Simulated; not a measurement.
# Mn2O2, PBEsol +U: a self-consistent calculation at fixed positions

Program: an electronic-structure code (development build), plane waves with its own PAW datasets. The cell is a known structure type with other elements put in, at an estimated volume. It was generated, and needn't be a real material.

## Input

Lengths are in Å, energies in eV and positions fractional. Keys for the starting density, mixing and convergence are left out.

```yaml
crystal:
  lattice:
    - [4.38361629, 2.19180815, 2.19180815]
    - [2.19180815, 4.38361629, 2.19180815]
    - [2.19180815, 2.19180815, 4.38361629]
  atoms:
    - { symbol: Mn, position: [0.0, 0.0, 0.0], spin: 5.0 }
    - { symbol: Mn, position: [0.5, 0.5, 0.5], spin: -5.0 }
    - { symbol: O, position: [0.25, 0.25, 0.25] }
    - { symbol: O, position: [0.75, 0.75, 0.75] }
kpoints:
  mp_grid: { grid: [7, 7, 7], shift: [0.5, 0.5, 0.5] }
magnetization:
  spin_polarized: true
scf:
  occupations: { method: fermi_dirac, width: 0.0239 }
hamiltonian:
  pseudopotentials: { kind: paw }
  xc: pbesol
  hubbard:
    projectors: all-electron-ortho-atomic
    sites: [{ species: Mn, l: d, u_eff: 4.04 }]
basis:
  ecutwfc: 420
```

## Result

- Free energy: -8857.3507 eV per cell, -2214.3377 eV per atom (its zero depends on the PAW datasets)
- Energy extrapolated to zero smearing: -8857.3507 eV per cell
- Valence electrons: 42
- k-points at the start of the run: 44
- Spin: collinear
- Total spin moment of the cell: about 0.0 μB

Electrons near each atom are the smooth valence density's integral over a sphere (radii in Å: Mn 1.40, O 0.95). The spheres may overlap, only waves up to 11 Å⁻¹ are summed, and the values aren't ionic charges. The spin moments are the program's own, from other spheres that don't overlap.

| Atom | Electrons | Spin moment, μB |
|---|---|---|
| Mn 1 | 14.27 | 4.19 |
| Mn 2 | 14.27 | -4.19 |
| O 3 | 5.71 | 0.00 |
| O 4 | 5.71 | 0.00 |

Long-wave Fourier components of the smooth valence density, as its integral over the cell times exp(-iG·r), in electrons:

| h k l | d, Å | Re | Im |
|---|---|---|---|
| 2 2 2 | 2.531 | 10.6 | 0.00 |
| 0 1 1 | 2.531 | 10.6 | 0.00 |
| 1 1 0 | 2.531 | 10.6 | 0.00 |
| 1 0 1 | 2.531 | 10.6 | 0.00 |
| 1 2 1 | 2.192 | 23.3 | 0.00 |
| 2 1 1 | 2.192 | 23.3 | 0.00 |
| 1 1 2 | 2.192 | 23.3 | 0.00 |
| 2 3 3 | 1.550 | 14.9 | 0.00 |
| 3 2 3 | 1.550 | 14.9 | 0.00 |
| 3 3 2 | 1.550 | 14.9 | 0.00 |
| 1 0 -1 | 1.550 | 14.9 | 0.00 |
| 0 1 -1 | 1.550 | 14.9 | 0.00 |
| 1 -1 0 | 1.550 | 14.9 | 0.00 |
| 3 3 4 | 1.322 | 5.96 | 0.00 |

This state isn't known to be the ground state.
